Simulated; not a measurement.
# Ge4Pd4, LDA: a self-consistent calculation at fixed positions

Program: an electronic-structure code (development build), plane waves with its own PAW datasets. The cell is a known structure type with other elements put in, at an estimated volume. It was generated, and needn't be a real material.

## Input

Lengths are in Å, energies in eV and positions fractional. Keys for the starting density, mixing and convergence are left out.

```yaml
crystal:
  lattice:
    - [5.74461558, 0.0, 0.0]
    - [0.0, 3.46775477, 0.0]
    - [0.0, 0.0, 6.29286609]
  atoms:
    - { symbol: Ge, position: [0.177, 0.25, 0.5722] }
    - { symbol: Ge, position: [0.323, 0.75, 0.0722] }
    - { symbol: Ge, position: [0.677, 0.25, 0.9278] }
    - { symbol: Ge, position: [0.823, 0.75, 0.4278] }
    - { symbol: Pd, position: [0.0043, 0.25, 0.1906] }
    - { symbol: Pd, position: [0.4957, 0.75, 0.6906] }
    - { symbol: Pd, position: [0.5043, 0.25, 0.3094] }
    - { symbol: Pd, position: [0.9957, 0.75, 0.8094] }
kpoints:
  mp_grid: { grid: [3, 5, 3], shift: [0.0, 0.5, 0.0] }
magnetization:
  spin_polarized: false
scf:
  occupations: { method: fermi_dirac }
  lower_state_search: "off"
hamiltonian:
  pseudopotentials: { kind: paw }
  xc: lda
basis:
  ecutwfc: 420
```

## Result

- Free energy: -44245.1990 eV per cell, -5530.6499 eV per atom (its zero depends on the PAW datasets)
- Energy extrapolated to zero smearing: -44245.1479 eV per cell
- Valence electrons: 128
- k-points at the start of the run: 12
- Spin: not polarised

Electrons near each atom are the smooth valence density's integral over a sphere (radii in Å: Ge 1.40, Pd 1.40). The spheres may overlap, only waves up to 11 Å⁻¹ are summed, and the values aren't ionic charges.

| Atom | Electrons |
|---|---|
| Ge 1 | 13.13 |
| Ge 2 | 13.13 |
| Ge 3 | 13.13 |
| Ge 4 | 13.13 |
| Pd 5 | 17.60 |
| Pd 6 | 17.60 |
| Pd 7 | 17.60 |
| Pd 8 | 17.60 |

Long-wave Fourier components of the smooth valence density, as its integral over the cell times exp(-iG·r), in electrons:

| h k l | d, Å | Re | Im |
|---|---|---|---|
| 1 0 1 | 4.243 | 2.84 | 0.00 |
| 1 0 -1 | 4.243 | 2.84 | 0.00 |
| 0 0 2 | 3.146 | -11.1 | 0.00 |
| 0 1 1 | 3.037 | -26.7 | 0.00 |
| 0 1 -1 | 3.037 | 26.7 | 0.00 |
| 2 0 0 | 2.872 | 21.9 | 0.00 |
| 1 0 2 | 2.760 | -26.7 | 0.00 |
| 1 0 -2 | 2.760 | 26.7 | 0.00 |
| 1 1 1 | 2.685 | 28.7 | 0.00 |
| 1 1 -1 | 2.685 | 28.7 | 0.00 |
| 1 -1 1 | 2.685 | -28.7 | 0.00 |
| 1 -1 -1 | 2.685 | -28.7 | 0.00 |
| 2 0 1 | 2.613 | 10.3 | 0.00 |
| 2 0 -1 | 2.613 | -10.3 | 0.00 |

This state isn't known to be the ground state.
